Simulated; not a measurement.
# Sr2TiS4, a composed functional +U: a self-consistent calculation at fixed positions

Program: an electronic-structure code (development build), plane waves with its own PAW datasets. The cell is a known structure type with other elements put in, at an estimated volume. It was generated, and needn't be a real material.

## Input

Lengths are in Å, energies in eV and positions fractional. Keys for the starting density, mixing and convergence are left out.

```yaml
crystal:
  lattice:
    - [0.0, 4.42623704, 0.0]
    - [4.42623704, 0.0, 0.0]
    - [2.21311802, 2.21311802, -7.17952931]
  atoms:
    - { symbol: Sr, position: [0.355, 0.355, 0.29] }
    - { symbol: Sr, position: [0.645, 0.645, 0.71] }
    - { symbol: Ti, position: [0.0, 0.0, 0.0] }
    - { symbol: S, position: [0.5, 0.0, 0.0] }
    - { symbol: S, position: [0.0, 0.5, 0.0] }
    - { symbol: S, position: [0.152, 0.152, 0.696] }
    - { symbol: S, position: [0.848, 0.848, 0.304] }
kpoints:
  mp_grid: { grid: [4, 4, 3], shift: [0.0, 0.0, 0.0] }
magnetization:
  spin_polarized: false
scf:
  occupations: { method: gaussian, width: 0.0581 }
  lower_state_search: "off"
hamiltonian:
  pseudopotentials: { kind: paw }
  xc:
    exchange: { pbe: { weight: 1.0, kappa: 0.635, mu: 0.1284 } }
    correlation: lyp
  hubbard: { projectors: atomic, sites: [{ species: Ti, l: d, u_eff: 6.45 }] }
basis:
  ecutwfc: 420
```

## Result

- Free energy: -12981.8558 eV per cell, -1854.5508 eV per atom (its zero depends on the PAW datasets)
- Energy extrapolated to zero smearing: -12981.8547 eV per cell
- Valence electrons: 56
- k-points at the start of the run: 17
- Spin: not polarised

Electrons near each atom are the smooth valence density's integral over a sphere (radii in Å: Sr 1.40, Ti 1.40, S 1.32). The spheres may overlap, only waves up to 11 Å⁻¹ are summed, and the values aren't ionic charges.

| Atom | Electrons |
|---|---|
| Sr 1 | 8.06 |
| Sr 2 | 8.06 |
| Ti 3 | 12.07 |
| S 4 | 5.72 |
| S 5 | 5.72 |
| S 6 | 5.54 |
| S 7 | 5.54 |

Eigenvalues of the Hubbard occupation matrices (for one spin):

- Ti 3 3d: 0.31 0.31 0.31 0.64 0.67

Long-wave Fourier components of the smooth valence density, as its integral over the cell times exp(-iG·r), in electrons:

| h k l | d, Å | Re | Im |
|---|---|---|---|
| 0 0 1 | 7.179 | 13.6 | 0.00 |
| 0 1 0 | 4.230 | 5.85 | 0.00 |
| 0 1 1 | 4.230 | 5.85 | 0.00 |
| 1 0 0 | 4.230 | 5.85 | 0.00 |
| 1 0 1 | 4.230 | 5.85 | 0.00 |
| 0 0 2 | 3.590 | -0.11 | 0.00 |
| 0 1 -1 | 3.250 | 11.0 | 0.00 |
| 1 0 -1 | 3.250 | 11.0 | 0.00 |
| 0 1 2 | 3.250 | 11.0 | 0.00 |
| 1 0 2 | 3.250 | 11.0 | 0.00 |
| 1 1 1 | 3.130 | 17.2 | 0.00 |
| 1 -1 0 | 3.130 | 17.2 | 0.00 |
| 1 1 0 | 2.869 | -1.88 | 0.00 |
| 1 1 2 | 2.869 | -1.88 | 0.00 |

This state isn't known to be the ground state.
